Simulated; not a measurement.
# Cr2N2, r2SCAN: a self-consistent calculation at fixed positions

Program: an electronic-structure code (development build), plane waves with its own PAW datasets. The cell is a known structure type with other elements put in, at an estimated volume. It was generated, and needn't be a real material.

## Input

Lengths are in Å, energies in eV and positions fractional. Keys for the starting density, mixing and convergence are left out.

```yaml
crystal:
  lattice:
    - [2.11496476, 2.11496476, 0.0]
    - [-2.11496476, 2.11496476, 0.0]
    - [0.0, 0.0, 4.22992953]
  atoms:
    - { symbol: Cr, position: [0.0, 0.0, 0.0], spin: 3.0 }
    - { symbol: Cr, position: [0.5, 0.5, 0.5], spin: -3.0 }
    - { symbol: "N", position: [0.0, 0.0, 0.5] }
    - { symbol: "N", position: [0.5, 0.5, 0.0] }
kpoints:
  mp_grid: { grid: [6, 6, 4], shift: [0.5, 0.5, 0.0] }
magnetization:
  spin_polarized: true
scf:
  occupations: { method: gaussian, width: 0.0107 }
hamiltonian:
  pseudopotentials: { kind: paw }
  xc: r2scan
basis:
  ecutwfc: 500
```

## Result

- Free energy: -7538.2592 eV per cell, -1884.5648 eV per atom (its zero depends on the PAW datasets)
- Energy extrapolated to zero smearing: -7538.2592 eV per cell
- Valence electrons: 38
- k-points at the start of the run: 18
- Spin: collinear
- Total spin moment of the cell: about 0.0 μB

Electrons near each atom are the smooth valence density's integral over a sphere (radii in Å: Cr 1.40, N 1.02). The spheres may overlap, only waves up to 11 Å⁻¹ are summed, and the values aren't ionic charges. The spin moments are the program's own, from other spheres that don't overlap.

| Atom | Electrons | Spin moment, μB |
|---|---|---|
| Cr 1 | 13.74 | 2.38 |
| Cr 2 | 13.74 | -2.38 |
| N 3 | 5.01 | -0.04 |
| N 4 | 5.01 | 0.04 |

Long-wave Fourier components of the smooth valence density, as its integral over the cell times exp(-iG·r), in electrons:

| h k l | d, Å | Re | Im |
|---|---|---|---|
| 0 1 1 | 2.442 | 10.4 | 0.00 |
| 0 1 -1 | 2.442 | 10.4 | 0.00 |
| 1 0 1 | 2.442 | 10.4 | 0.00 |
| 1 0 -1 | 2.442 | 10.4 | 0.00 |
| 0 0 2 | 2.115 | 18.6 | 0.00 |
| 1 1 0 | 2.115 | 18.6 | 0.00 |
| 1 -1 0 | 2.115 | 18.6 | 0.00 |
| 1 1 2 | 1.496 | 11.0 | 0.00 |
| 1 1 -2 | 1.496 | 11.0 | 0.00 |
| 1 -1 2 | 1.496 | 11.0 | 0.00 |
| 1 -1 -2 | 1.496 | 11.0 | 0.00 |
| 0 2 0 | 1.496 | 11.0 | 0.00 |
| 2 0 0 | 1.496 | 11.0 | 0.00 |
| 0 1 3 | 1.275 | 5.45 | 0.00 |

This state isn't known to be the ground state.
